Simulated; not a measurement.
# TmSi2Ru2, revPBE +U: a self-consistent calculation at fixed positions

Program: an electronic-structure code (development build), plane waves with its own PAW datasets. The cell is strained, with displaced atoms. It was generated, and needn't be a real material.

## Input

Lengths are in Å, energies in eV and positions fractional. Keys for the starting density, mixing and convergence are left out.

```yaml
crystal:
  lattice:
    - [0.034696, 4.147928, 0.005874]
    - [3.973644, 0.034696, 0.101117]
    - [1.888605, 2.084599, -4.506337]
  atoms:
    - { symbol: Tm, position: [0.004839, 0.98006, 0.981393], spin: 2.0 }
    - { symbol: Si, position: [0.376382, 0.377203, 0.254997] }
    - { symbol: Si, position: [0.633367, 0.642209, 0.736692] }
    - { symbol: Ru, position: [0.745267, 0.239291, 0.503491], spin: 2.0 }
    - { symbol: Ru, position: [0.263028, 0.739507, 0.515757], spin: 2.0 }
kpoints:
  mp_grid: { grid: [5, 5, 4], shift: [0.5, 0.5, 0.0] }
magnetization:
  spin_polarized: true
scf:
  occupations: { method: methfessel_paxton, width: 0.1334 }
hamiltonian:
  pseudopotentials: { kind: paw }
  xc: revpbe
  hubbard:
    sites: [{ species: Tm, l: f, u_eff: 2.54 }]
    projectors: all-electron-ortho-atomic
basis:
  ecutwfc: 420
```

## Result

- Free energy: -25966.3320 eV per cell, -5193.2664 eV per atom (its zero depends on the PAW datasets)
- Energy extrapolated to zero smearing: -25966.3291 eV per cell
- Valence electrons: 63
- k-points at the start of the run: 51
- Spin: collinear
- Total spin moment of the cell: about 1.6 μB

Electrons near each atom are the smooth valence density's integral over a sphere (radii in Å: Tm 1.40, Si 1.40, Ru 1.40). The spheres may overlap, only waves up to 11 Å⁻¹ are summed, and the values aren't ionic charges. The spin moments are the program's own, from other spheres that don't overlap.

| Atom | Electrons | Spin moment, μB |
|---|---|---|
| Tm 1 | 20.92 | 1.57 |
| Si 2 | 4.25 | 0.00 |
| Si 3 | 4.52 | 0.00 |
| Ru 4 | 15.76 | 0.01 |
| Ru 5 | 15.78 | 0.01 |

Eigenvalues of the Hubbard occupation matrices (spin up; spin down):

- Tm 1 4f: 1.00 1.00 1.00 1.00 1.00 1.00 1.00; 0.01 0.45 0.99 0.99 1.00 1.00 1.00

Long-wave Fourier components of the smooth valence density, as the integral over the cell of the density times exp(-iG·r), in electrons:

| h k l | d, Å | Re | Im |
|---|---|---|---|
| 0 0 1 | 4.555 | -6.91 | 3.78 |
| 1 0 0 | 3.778 | 13.8 | -0.42 |
| 1 0 1 | 3.772 | 17.3 | 1.34 |
| 0 1 0 | 3.708 | 15.0 | 2.36 |
| 0 1 1 | 3.573 | 13.5 | 4.22 |
| 1 1 1 | 2.892 | -1.66 | 3.47 |
| 1 -1 0 | 2.844 | -1.43 | -0.57 |
| 1 1 0 | 2.485 | 29.6 | 1.97 |
| 0 1 -1 | 2.473 | 15.3 | 0.11 |
| 1 0 -1 | 2.453 | 14.7 | -2.03 |
| 1 -1 1 | 2.451 | 28.9 | -2.92 |
| 1 0 2 | 2.448 | 12.2 | 3.08 |
| 1 1 2 | 2.400 | 27.7 | 3.16 |
| 1 -1 -1 | 2.375 | 27.8 | -4.10 |

This state isn't known to be the ground state. An open f shell has many self-consistent states, and a run often ends in a higher one.
